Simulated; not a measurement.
# Gd2Ge2Ti2, PBE: a self-consistent calculation at fixed positions

Program: an electronic-structure code (development build), plane waves with its own PAW datasets. The cell is strained, with displaced atoms. It was generated, and needn't be a real material.

## Input

Lengths are in Å, energies in eV and positions fractional. Keys for the starting density, mixing and convergence are left out.

```yaml
crystal:
  lattice:
    - [-0.007757, 4.092101, 0.003631]
    - [4.100858, -0.007757, -0.018942]
    - [2.082503, 2.035281, -7.801905]
  atoms:
    - { symbol: Gd, position: [0.335424, 0.309171, 0.335217] }
    - { symbol: Gd, position: [0.716305, 0.689056, 0.648554] }
    - { symbol: Ge, position: [0.159467, 0.179225, 0.725177] }
    - { symbol: Ge, position: [0.828526, 0.881768, 0.253824] }
    - { symbol: Ti, position: [0.514868, 0.986916, 0.000639] }
    - { symbol: Ti, position: [0.990698, 0.512097, 0.023822] }
kpoints:
  mp_grid: { grid: [5, 5, 3], shift: [0.5, 0.5, 0.5] }
magnetization:
  spin_polarized: true
scf:
  occupations: { method: fermi_dirac, width: 0.0483 }
hamiltonian:
  pseudopotentials: { kind: paw }
  xc: pbe
basis:
  ecutwfc: 420
```

## Result

- Free energy: -32257.1163 eV per cell, -5376.1860 eV per atom (its zero depends on the PAW datasets)
- Energy extrapolated to zero smearing: -32257.0976 eV per cell
- Valence electrons: 88
- k-points at the start of the run: 38
- Spin: collinear
- Total spin moment of the cell: about 17.2 μB

Electrons near each atom are the smooth valence density's integral over a sphere (radii in Å: Gd 1.40, Ge 1.40, Ti 1.40). The spheres may overlap, only waves up to 11 Å⁻¹ are summed, and the values aren't ionic charges. The spin moments are the program's own, from other spheres that don't overlap.

| Atom | Electrons | Spin moment, μB |
|---|---|---|
| Gd 1 | 15.80 | 7.09 |
| Gd 2 | 15.75 | 7.10 |
| Ge 3 | 13.05 | -0.06 |
| Ge 4 | 13.21 | -0.05 |
| Ti 5 | 10.78 | 0.78 |
| Ti 6 | 10.82 | 0.78 |

Long-wave Fourier components of the smooth valence density, as its integral over the cell times exp(-iG·r), in electrons:

| h k l | d, Å | Re | Im |
|---|---|---|---|
| 0 0 1 | 7.794 | 1.52 | -2.76 |
| 0 1 1 | 3.975 | 2.18 | -0.23 |
| 1 0 0 | 3.960 | 2.04 | 3.29 |
| 0 1 0 | 3.957 | 3.55 | -1.20 |
| 1 0 1 | 3.956 | 3.52 | 3.61 |
| 0 0 2 | 3.897 | -14.4 | -6.57 |
| 0 1 2 | 3.233 | 7.67 | 6.71 |
| 1 0 -1 | 3.217 | 2.54 | -1.77 |
| 1 0 2 | 3.212 | 8.70 | -4.61 |
| 0 1 -1 | 3.205 | 4.70 | 3.55 |
| 1 -1 0 | 2.902 | 24.4 | 1.26 |
| 1 1 1 | 2.891 | 23.5 | -2.35 |
| 1 -1 -1 | 2.727 | -26.8 | 0.97 |
| 1 1 2 | 2.715 | -15.5 | 2.46 |

This state isn't known to be the ground state.
